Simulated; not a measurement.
# O4Cr2Fe2, PBE: a self-consistent calculation at fixed positions

Program: an electronic-structure code (development build), plane waves with its own PAW datasets. The cell is a known structure type with other elements put in, at an estimated volume. It was generated, and needn't be a real material.

## Input

Lengths are in Å, energies in eV and positions fractional. Keys for the starting density, mixing and convergence are left out.

```yaml
crystal:
  lattice:
    - [3.015359, 0.0, 0.0]
    - [-1.507679, 2.61138, 0.0]
    - [0.0, 0.0, 11.374907]
  atoms:
    - { symbol: O, position: [0.3333, 0.6667, 0.0892] }
    - { symbol: O, position: [0.6666, 0.3333, 0.5892] }
    - { symbol: O, position: [0.3333, 0.6667, 0.4108] }
    - { symbol: O, position: [0.6667, 0.3334, 0.9108] }
    - { symbol: Cr, position: [0.3333, 0.6667, 0.25], spin: 3, spin_axis: [0.0, 0.0, 1.0] }
    - { symbol: Cr, position: [0.6666, 0.3333, 0.75], spin: -3, spin_axis: [0.0, 0.0, 1.0] }
    - { symbol: Fe, position: [0.0, 0.0, 0.0], spin: 4, spin_axis: [0.0, 0.0, 1.0] }
    - { symbol: Fe, position: [0.0, 0.0, 0.5], spin: -4, spin_axis: [0.0, 0.0, 1.0] }
kpoints:
  mp_grid: { grid: [7, 7, 2], shift: [0.0, 0.0, 0.0] }
magnetization:
  noncollinear: true
  spin_orbit: false
scf:
  occupations: { method: fermi_dirac }
hamiltonian:
  pseudopotentials: { kind: paw }
  xc: pbe
basis:
  ecutwfc: 420
```

## Result

- Free energy: -17983.6938 eV per cell, -2247.9617 eV per atom (its zero depends on the PAW datasets)
- Energy extrapolated to zero smearing: -17983.5895 eV per cell
- Valence electrons: 84
- k-points at the start of the run: 50
- Spin: spinor wavefunctions
- Total spin moment of the cell: about (0.0, 0.0, -3.1) μB

Electrons near each atom are the smooth valence density's integral over a sphere (radii in Å: O 0.95, Cr 1.40, Fe 1.40). The spheres may overlap, only waves up to 11 Å⁻¹ are summed, and the values aren't ionic charges. The spin moments are the program's own, under a smooth weight round each atom that overlaps its neighbours', so an atom can show some of a neighbour's spin and they needn't add up to the total.

| Atom | Electrons | Spin moment (x, y, z), μB |
|---|---|---|
| O 1 | 5.79 | 0.00, 0.00, -0.40 |
| O 2 | 5.79 | 0.00, 0.00, -0.40 |
| O 3 | 5.79 | 0.00, 0.00, -0.40 |
| O 4 | 5.79 | 0.00, 0.00, -0.40 |
| Cr 5 | 13.83 | 0.00, 0.00, 2.27 |
| Cr 6 | 13.83 | 0.00, 0.00, 2.27 |
| Fe 7 | 15.99 | 0.00, 0.00, -3.60 |
| Fe 8 | 15.99 | 0.00, 0.00, -3.60 |

Long-wave Fourier components of the smooth valence density, as its integral over the cell times exp(-iG·r), in electrons:

| h k l | d, Å | Re | Im |
|---|---|---|---|
| 0 0 2 | 5.688 | 13.6 | 0.00 |
| 0 0 4 | 2.844 | 29.2 | 0.00 |
| 0 1 0 | 2.611 | 4.19 | 0.00 |
| 1 0 0 | 2.611 | 4.19 | 0.00 |
| 1 -1 0 | 2.611 | 4.18 | -0.01 |
| 0 1 1 | 2.545 | 21.6 | 0.00 |
| 0 1 -1 | 2.545 | -21.6 | 0.00 |
| 1 0 1 | 2.545 | -21.6 | 0.00 |
| 1 0 -1 | 2.545 | 21.6 | 0.01 |
| 1 -1 1 | 2.545 | 21.6 | 0.01 |
| 1 -1 -1 | 2.545 | -21.6 | -0.01 |
| 0 1 2 | 2.373 | 24.0 | 0.00 |
| 0 1 -2 | 2.373 | 24.0 | 0.00 |
| 1 0 2 | 2.373 | 24.0 | 0.00 |

This state isn't known to be the ground state.
